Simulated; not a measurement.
# Ba2Au4S4, PBE: a self-consistent calculation at fixed positions

Program: an electronic-structure code (development build), plane waves with its own PAW datasets. The cell matches entry 4345844 of the Crystallography Open Database, at 1.002 times its volume per atom.

## Input

Lengths are in Å, energies in eV and positions fractional. Keys for the starting density, mixing and convergence are left out.

```yaml
crystal:
  lattice:
    - [0.0, 6.392844, 0.0]
    - [6.392844, 0.0, 0.0]
    - [3.196422, 3.196422, -6.396725]
  atoms:
    - { symbol: Ba, position: [0.375, 0.625, 0.75] }
    - { symbol: Ba, position: [0.625, 0.375, 0.25] }
    - { symbol: Au, position: [0.0, 0.5, 0.5] }
    - { symbol: Au, position: [0.5, 0.0, 0.0] }
    - { symbol: Au, position: [0.0, 0.0, 0.5] }
    - { symbol: Au, position: [0.0, 0.0, 0.0] }
    - { symbol: S, position: [0.1303, 0.3803, 0.2394] }
    - { symbol: S, position: [0.3803, 0.1303, 0.7394] }
    - { symbol: S, position: [0.8697, 0.6197, 0.7606] }
    - { symbol: S, position: [0.6197, 0.8697, 0.2606] }
kpoints:
  mp_grid: { grid: [3, 3, 3], shift: [0.0, 0.0, 0.5] }
magnetization:
  spin_polarized: false
scf:
  occupations: { method: fermi_dirac }
  lower_state_search: "off"
hamiltonian:
  pseudopotentials: { kind: paw }
  xc: pbe
basis:
  ecutwfc: 420
```

## Result

- Free energy: -68114.2066 eV per cell, -6811.4207 eV per atom (its zero depends on the PAW datasets)
- Energy extrapolated to zero smearing: -68114.2065 eV per cell
- Valence electrons: 120
- k-points at the start of the run: 6
- Spin: not polarised

Electrons near each atom are the smooth valence density's integral over a sphere (radii in Å: Ba 1.40, Au 1.40, S 1.32). The spheres may overlap, only waves up to 11 Å⁻¹ are summed, and the values aren't ionic charges.

| Atom | Electrons |
|---|---|
| Ba 1 | 7.35 |
| Ba 2 | 7.35 |
| Au 3 | 17.94 |
| Au 4 | 17.94 |
| Au 5 | 17.94 |
| Au 6 | 17.94 |
| S 7 | 5.53 |
| S 8 | 5.53 |
| S 9 | 5.53 |
| S 10 | 5.53 |

Long-wave Fourier components of the smooth valence density, as its integral over the cell times exp(-iG·r), in electrons:

| h k l | d, Å | Re | Im |
|---|---|---|---|
| 0 1 0 | 5.719 | 22.6 | 0.00 |
| 0 1 1 | 5.719 | 22.6 | 0.00 |
| 1 0 0 | 5.719 | 22.6 | 0.00 |
| 1 0 1 | 5.719 | -22.6 | 0.00 |
| 1 1 0 | 3.692 | -4.55 | 0.00 |
| 1 1 2 | 3.692 | 4.55 | 0.00 |
| 1 -1 1 | 3.692 | 4.55 | 0.00 |
| 1 -1 -1 | 3.692 | -4.55 | 0.00 |
| 0 1 2 | 3.548 | 31.8 | 0.00 |
| 0 1 -1 | 3.548 | 31.8 | 0.00 |
| 1 0 2 | 3.548 | 31.8 | 0.00 |
| 1 0 -1 | 3.548 | -31.8 | 0.00 |
| 0 0 2 | 3.198 | 29.9 | 0.00 |
| 0 2 1 | 3.196 | 19.2 | 0.00 |

This state isn't known to be the ground state.
